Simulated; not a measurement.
# K4P4Na2Pb2, r2SCAN: a self-consistent calculation at fixed positions

Program: an electronic-structure code (development build), plane waves with its own PAW datasets. The cell is a known structure type with other elements put in, at an estimated volume, with no exact symmetry. It was generated, and needn't be a real material.

## Input

Lengths are in Å, energies in eV and positions fractional. Keys for the starting density, mixing and convergence are left out.

```yaml
crystal:
  lattice:
    - [0.04164542, 0.01321055, 6.85179154]
    - [6.95433725, 0.01067486, 0.04178021]
    - [3.46830484, 7.78673792, -3.39015937]
  atoms:
    - { symbol: K, position: [0.845146, 0.375309, 0.64885] }
    - { symbol: K, position: [0.200494, 0.573678, 0.375511] }
    - { symbol: K, position: [0.670236, 0.071352, 0.336985] }
    - { symbol: K, position: [0.307848, 0.960623, 0.63145] }
    - { symbol: P, position: [0.588507, 0.602371, 0.187846] }
    - { symbol: P, position: [0.408677, 0.40051, 0.795233] }
    - { symbol: P, position: [0.896495, 0.805803, 0.802734] }
    - { symbol: P, position: [0.108077, 0.205081, 0.192051] }
    - { symbol: Na, position: [0.243411, 0.012375, 0.007407] }
    - { symbol: Na, position: [0.736852, 0.009869, 0.01296] }
    - { symbol: Pb, position: [0.761216, 0.52375, 0.002201] }
    - { symbol: Pb, position: [0.31373, 0.504673, 0.02649] }
kpoints:
  mp_grid: { grid: [3, 3, 3], shift: [0.0, 0.5, 0.0] }
magnetization:
  spin_polarized: false
scf:
  occupations: { method: fermi_dirac }
  lower_state_search: "off"
hamiltonian:
  pseudopotentials: { kind: paw }
  xc: r2scan
basis:
  ecutwfc: 500
```

## Result

- Free energy: -36027.9498 eV per cell, -3002.3291 eV per atom (its zero depends on the PAW datasets)
- Energy extrapolated to zero smearing: -36027.8885 eV per cell
- Valence electrons: 102
- k-points at the start of the run: 14
- Spin: not polarised

Electrons near each atom are the smooth valence density's integral over a sphere (radii in Å: K 1.40, P 1.39, Na 1.40, Pb 1.40). The spheres may overlap, only waves up to 11 Å⁻¹ are summed, and the values aren't ionic charges.

| Atom | Electrons |
|---|---|
| K 1 | 7.81 |
| K 2 | 7.82 |
| K 3 | 7.83 |
| K 4 | 7.82 |
| P 5 | 4.74 |
| P 6 | 4.29 |
| P 7 | 4.29 |
| P 8 | 4.31 |
| Na 9 | 8.26 |
| Na 10 | 8.25 |
| Pb 11 | 12.15 |
| Pb 12 | 12.27 |

Long-wave Fourier components of the smooth valence density, as its integral over the cell times exp(-iG·r), in electrons:

| h k l | d, Å | Re | Im |
|---|---|---|---|
| 0 0 1 | 7.788 | 27.8 | -3.15 |
| 0 1 1 | 6.357 | -9.36 | 3.43 |
| 0 1 0 | 6.343 | -9.38 | -2.50 |
| 1 0 0 | 6.280 | -4.27 | -0.71 |
| 1 0 -1 | 6.263 | -3.24 | 0.15 |
| 1 1 0 | 4.910 | 3.00 | -0.52 |
| 1 -1 -1 | 4.851 | 3.81 | -1.14 |
| 0 1 2 | 4.166 | -7.96 | 2.95 |
| 1 1 1 | 4.163 | 10.7 | -1.19 |
| 0 1 -1 | 4.154 | -5.75 | 0.84 |
| 1 0 1 | 4.146 | -4.75 | 6.33 |
| 1 1 -1 | 4.144 | -9.10 | -0.55 |
| 1 0 -2 | 4.130 | -0.04 | -2.00 |
| 1 -1 0 | 4.119 | -3.89 | 1.37 |

This state isn't known to be the ground state.
